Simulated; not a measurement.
# Cl2Ag2Sr4, BLYP with spin-orbit coupling: a self-consistent calculation at fixed positions

Program: an electronic-structure code (development build), plane waves with its own PAW datasets. The cell is a known structure type with other elements put in, at an estimated volume. It was generated, and needn't be a real material.

## Input

Lengths are in Å, energies in eV and positions fractional. Keys for the starting density, mixing and convergence are left out.

```yaml
crystal:
  lattice:
    - [4.884316, 3.829606, 0.0]
    - [4.884316, -3.829606, 0.0]
    - [0.0, 0.0, -5.937035]
  atoms:
    - { symbol: Cl, position: [0.24794, 0.75206, 0.75] }
    - { symbol: Cl, position: [0.75206, 0.24794, 0.25] }
    - { symbol: Ag, position: [0.5, 0.5, 0.0] }
    - { symbol: Ag, position: [0.5, 0.5, 0.5] }
    - { symbol: Sr, position: [0.69043, 0.96835, 0.75] }
    - { symbol: Sr, position: [0.30957, 0.03165, 0.25] }
    - { symbol: Sr, position: [0.96835, 0.69043, 0.25] }
    - { symbol: Sr, position: [0.03165, 0.30957, 0.75] }
kpoints:
  mp_grid: { grid: [3, 3, 3], shift: [0.5, 0.5, 0.5] }
magnetization:
  noncollinear: true
  spin_orbit: true
scf:
  occupations: { method: fermi_dirac }
hamiltonian:
  pseudopotentials: { kind: paw_fr }
  xc: blyp
basis:
  ecutwfc: 420
```

## Result

- Free energy: -31615.6804 eV per cell, -3951.9601 eV per atom (its zero depends on the PAW datasets)
- Energy extrapolated to zero smearing: -31615.5738 eV per cell
- Valence electrons: 92
- k-points at the start of the run: 8
- Spin: spinor wavefunctions, with every site's spin moment under 0.01 μB

Electrons near each atom are the smooth valence density's integral over a sphere (radii in Å: Cl 1.28, Ag 1.40, Sr 1.40). The spheres may overlap, only waves up to 11 Å⁻¹ are summed, and the values aren't ionic charges.

| Atom | Electrons |
|---|---|
| Cl 1 | 6.31 |
| Cl 2 | 6.31 |
| Ag 3 | 18.16 |
| Ag 4 | 18.16 |
| Sr 5 | 8.08 |
| Sr 6 | 8.08 |
| Sr 7 | 8.08 |
| Sr 8 | 8.08 |

Long-wave Fourier components of the smooth valence density, as its integral over the cell times exp(-iG·r), in electrons:

| h k l | d, Å | Re | Im |
|---|---|---|---|
| 0 1 0 | 6.027 | -24.4 | 0.00 |
| 1 0 0 | 6.027 | -24.4 | 0.00 |
| 1 1 0 | 4.884 | 27.7 | 0.00 |
| 0 1 1 | 4.230 | -0.46 | 0.00 |
| 0 1 -1 | 4.230 | 0.46 | 0.00 |
| 1 0 1 | 4.230 | 0.46 | 0.00 |
| 1 0 -1 | 4.230 | -0.46 | 0.00 |
| 1 -1 0 | 3.830 | 16.4 | 0.00 |
| 1 -1 1 | 3.218 | -18.9 | 0.00 |
| 1 -1 -1 | 3.218 | 18.9 | 0.00 |
| 0 2 0 | 3.014 | 19.8 | 0.00 |
| 2 0 0 | 3.014 | 19.8 | 0.00 |
| 1 2 0 | 2.997 | -36.6 | 0.00 |
| 2 1 0 | 2.997 | -36.6 | 0.00 |

This state isn't known to be the ground state.
